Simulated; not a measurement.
# F6PdZn, r2SCAN: a self-consistent calculation at fixed positions

Program: an electronic-structure code (development build), plane waves with its own PAW datasets. The cell is a slab in vacuum. It was generated, and needn't be a real material.

## Input

Lengths are in Å, energies in eV and positions fractional. Keys for the starting density, mixing and convergence are left out.

```yaml
crystal:
  lattice:
    - [7.532521, 0.0, 0.0]
    - [0.645886, 5.433238, 0.0]
    - [0.0, 0.0, 19.32224779]
  atoms:
    - { symbol: F, position: [0.776447, 0.670102, 0.47427965] }
    - { symbol: F, position: [0.418816, 0.031732, 0.47850342] }
    - { symbol: F, position: [0.109189, 0.357018, 0.48879623] }
    - { symbol: F, position: [0.414227, 0.506676, 0.43990741] }
    - { symbol: F, position: [0.769104, 0.154242, 0.44002264] }
    - { symbol: F, position: [0.587442, 0.322263, 0.56009259] }
    - { symbol: Pd, position: [0.343906, 0.369851, 0.51918604] }
    - { symbol: Zn, position: [0.842389, 0.36604, 0.51924311] }
kpoints:
  mp_grid: { grid: [3, 4, 1], shift: [0.0, 0.0, 0.0] }
magnetization:
  spin_polarized: false
scf:
  occupations: { method: fermi_dirac }
  lower_state_search: "off"
hamiltonian:
  pseudopotentials: { kind: paw }
  xc: r2scan
efield:
  axis: 3
  dipole_correction: true
  amplitude: -0.188
basis:
  ecutwfc: 500
```

## Result

- Free energy: -15159.9278 eV per cell, -1894.9910 eV per atom (its zero depends on the PAW datasets)
- Energy extrapolated to zero smearing: -15159.8091 eV per cell
- Valence electrons: 72
- k-points at the start of the run: 7
- Spin: not polarised

Electrons near each atom are the smooth valence density's integral over a sphere (radii in Å: F 0.96, Pd 1.40, Zn 1.40). The spheres may overlap, only waves up to 11 Å⁻¹ are summed, and the values aren't ionic charges.

| Atom | Electrons |
|---|---|
| F 1 | 6.60 |
| F 2 | 6.53 |
| F 3 | 6.72 |
| F 4 | 6.62 |
| F 5 | 6.52 |
| F 6 | 6.70 |
| Pd 7 | 17.57 |
| Zn 8 | 11.20 |

Long-wave Fourier components of the smooth valence density, as its integral over the cell times exp(-iG·r), in electrons:

| h k l | d, Å | Re | Im |
|---|---|---|---|
| 0 0 1 | 19.322 | -69.5 | -1.82 |
| 0 0 2 | 9.661 | 62.4 | 3.27 |
| 1 0 0 | 7.480 | -13.6 | 1.78 |
| 1 0 1 | 6.975 | 13.4 | -1.82 |
| 1 0 -1 | 6.975 | 11.9 | -0.76 |
| 0 0 3 | 6.441 | -52.0 | -4.04 |
| 1 0 2 | 5.914 | -11.4 | 0.88 |
| 1 0 -2 | 5.914 | -8.57 | -1.02 |
| 0 1 0 | 5.433 | -23.6 | -30.3 |
| 0 1 1 | 5.230 | 25.7 | 27.0 |
| 0 1 -1 | 5.230 | 20.0 | 31.3 |
| 1 0 3 | 4.881 | 8.11 | 0.82 |
| 1 0 -3 | 4.881 | 4.20 | 3.17 |
| 0 0 4 | 4.831 | 39.9 | 3.97 |

This state isn't known to be the ground state.
